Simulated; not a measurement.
# SmRuGa3, r2SCAN +U: a self-consistent calculation at fixed positions

Program: an electronic-structure code (development build), plane waves with its own PAW datasets. The cell is a known structure type with other elements put in, then strained and with its atoms displaced. It was generated, and needn't be a real material.

## Input

Lengths are in Å, energies in eV and positions fractional. Keys for the starting density, mixing and convergence are left out.

```yaml
crystal:
  lattice:
    - [-0.025312, 4.184203, 0.002519]
    - [4.164952, -0.025312, -0.046901]
    - [2.129558, 2.076237, -5.338578]
  atoms:
    - { symbol: Sm, position: [0.161906, 0.096356, 0.692371], spin: 5.0 }
    - { symbol: Ru, position: [0.503451, 0.555138, 0.943824], spin: -2.0 }
    - { symbol: Ga, position: [0.920191, 0.408305, 0.207801], spin: 0.0 }
    - { symbol: Ga, position: [0.404539, 0.891977, 0.244329], spin: 0.0 }
    - { symbol: Ga, position: [0.715752, 0.855568, 0.480423], spin: 0.0 }
kpoints:
  mp_grid: { grid: [5, 5, 4], shift: [0.5, 0.0, 0.0] }
magnetization:
  spin_polarized: true
scf:
  occupations: { method: fermi_dirac }
hamiltonian:
  pseudopotentials: { kind: paw }
  xc: r2scan
  hubbard:
    projectors: all-electron-ortho-atomic
    sites:
      - { species: Ru, l: d, u_eff: 2.47 }
      - { species: Sm, l: f, u_eff: 5.85 }
basis:
  ecutwfc: 500
```

## Result

- Free energy: -25517.2603 eV per cell, -5103.4521 eV per atom (its zero depends on the PAW datasets)
- Energy extrapolated to zero smearing: -25517.2203 eV per cell
- Valence electrons: 71
- k-points at the start of the run: 51
- Spin: collinear
- Total spin moment of the cell: about 4.3 μB

Electrons near each atom are the smooth valence density's integral over a sphere (radii in Å: Sm 1.40, Ru 1.40, Ga 1.40). The spheres may overlap, only waves up to 11 Å⁻¹ are summed, and the values aren't ionic charges. The spin moments are the program's own, from other spheres that don't overlap.

| Atom | Electrons | Spin moment, μB |
|---|---|---|
| Sm 1 | 13.64 | 5.09 |
| Ru 2 | 15.29 | -0.96 |
| Ga 3 | 12.38 | 0.01 |
| Ga 4 | 12.32 | 0.01 |
| Ga 5 | 12.69 | 0.00 |

Long-wave Fourier components of the smooth valence density, as its integral over the cell times exp(-iG·r), in electrons:

| h k l | d, Å | Re | Im |
|---|---|---|---|
| 0 0 1 | 5.315 | 0.32 | -7.17 |
| 0 1 1 | 3.907 | -15.6 | 0.51 |
| 1 0 0 | 3.895 | -7.96 | 0.41 |
| 1 0 1 | 3.892 | -0.26 | -4.34 |
| 0 1 0 | 3.848 | 3.39 | 7.01 |
| 1 -1 0 | 2.969 | 4.49 | 8.13 |
| 1 1 1 | 2.934 | 8.48 | 3.87 |
| 0 1 2 | 2.729 | -14.9 | 5.76 |
| 1 0 -1 | 2.705 | -12.3 | -5.76 |
| 1 0 2 | 2.703 | -15.6 | 2.29 |
| 0 1 -1 | 2.669 | -21.3 | -6.01 |
| 0 0 2 | 2.658 | -6.60 | -2.22 |
| 1 -1 -1 | 2.611 | -6.58 | -27.4 |
| 1 1 2 | 2.585 | -3.33 | 26.5 |

This state isn't known to be the ground state. An open f shell has many self-consistent states, and a run often ends in a higher one.
